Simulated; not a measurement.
# C2OH6, BLYP: a self-consistent calculation at fixed positions

Program: an electronic-structure code (development build), plane waves with its own PAW datasets. The system is an isolated atom, molecule or cluster in a periodic box.

## Input

Lengths are in Å, energies in eV and positions fractional. Keys for the starting density, mixing and convergence are left out.

```yaml
crystal:
  lattice:
    - [10.867598, 0.0, 0.0]
    - [0.0, 11.006878, 0.0]
    - [0.0, 0.0, 10.576609]
  atoms:
    - { symbol: C, position: [0.561744352, 0.457490873, 0.555997637] }
    - { symbol: O, position: [0.453944829, 0.450140797, 0.475868899] }
    - { symbol: C, position: [0.439237131, 0.572062157, 0.429526085] }
    - { symbol: H, position: [0.638560559, 0.463810263, 0.500585206] }
    - { symbol: H, position: [0.57007354, 0.356865833, 0.601235838] }
    - { symbol: H, position: [0.557389, 0.520560148, 0.628616444] }
    - { symbol: H, position: [0.522756143, 0.585137572, 0.379191066] }
    - { symbol: H, position: [0.441095058, 0.643134167, 0.492061727] }
    - { symbol: H, position: [0.361439441, 0.571696848, 0.371383556] }
kpoints:
  mp_grid: { grid: [1, 1, 1], shift: [0.0, 0.0, 0.0] }
magnetization:
  spin_polarized: false
scf:
  occupations: { method: cold, width: 0.0213 }
  lower_state_search: "off"
hamiltonian:
  pseudopotentials: { kind: paw }
  xc: blyp
basis:
  ecutwfc: 420
```

## Result

- Free energy: -1167.7109 eV per cell, -129.7457 eV per atom (its zero depends on the PAW datasets)
- Energy extrapolated to zero smearing: -1167.7109 eV per cell
- Valence electrons: 20
- k-points at the start of the run: 1
- Spin: not polarised

Electrons near each atom are the smooth valence density's integral over a sphere (radii in Å: C 1.06, O 0.95, H 0.66). The spheres may overlap, only waves up to 11 Å⁻¹ are summed, and the values aren't ionic charges.

| Atom | Electrons |
|---|---|
| C 1 | 4.71 |
| O 2 | 5.90 |
| C 3 | 4.88 |
| H 4 | 0.98 |
| H 5 | 0.76 |
| H 6 | 0.96 |
| H 7 | 0.93 |
| H 8 | 0.97 |
| H 9 | 0.94 |

Long-wave Fourier components of the smooth valence density, as its integral over the cell times exp(-iG·r), in electrons:

| h k l | d, Å | Re | Im |
|---|---|---|---|
| 0 1 0 | 11.007 | -17.5 | -0.45 |
| 1 0 0 | 10.868 | -17.6 | -1.20 |
| 0 0 1 | 10.577 | -17.6 | -1.37 |
| 1 1 0 | 7.733 | 16.7 | 1.45 |
| 1 -1 0 | 7.733 | 14.1 | 0.52 |
| 0 1 1 | 7.626 | 17.2 | 1.86 |
| 0 1 -1 | 7.626 | 13.7 | -0.53 |
| 1 0 1 | 7.580 | 13.3 | 2.25 |
| 1 0 -1 | 7.580 | 17.7 | -0.04 |
| 1 1 1 | 6.243 | -14.3 | -2.60 |
| 1 1 -1 | 6.243 | -15.1 | -0.45 |
| 1 -1 1 | 6.243 | -9.16 | -1.18 |
| 1 -1 -1 | 6.243 | -15.9 | 0.66 |
| 0 2 0 | 5.503 | 11.6 | 1.13 |

This state isn't known to be the ground state.
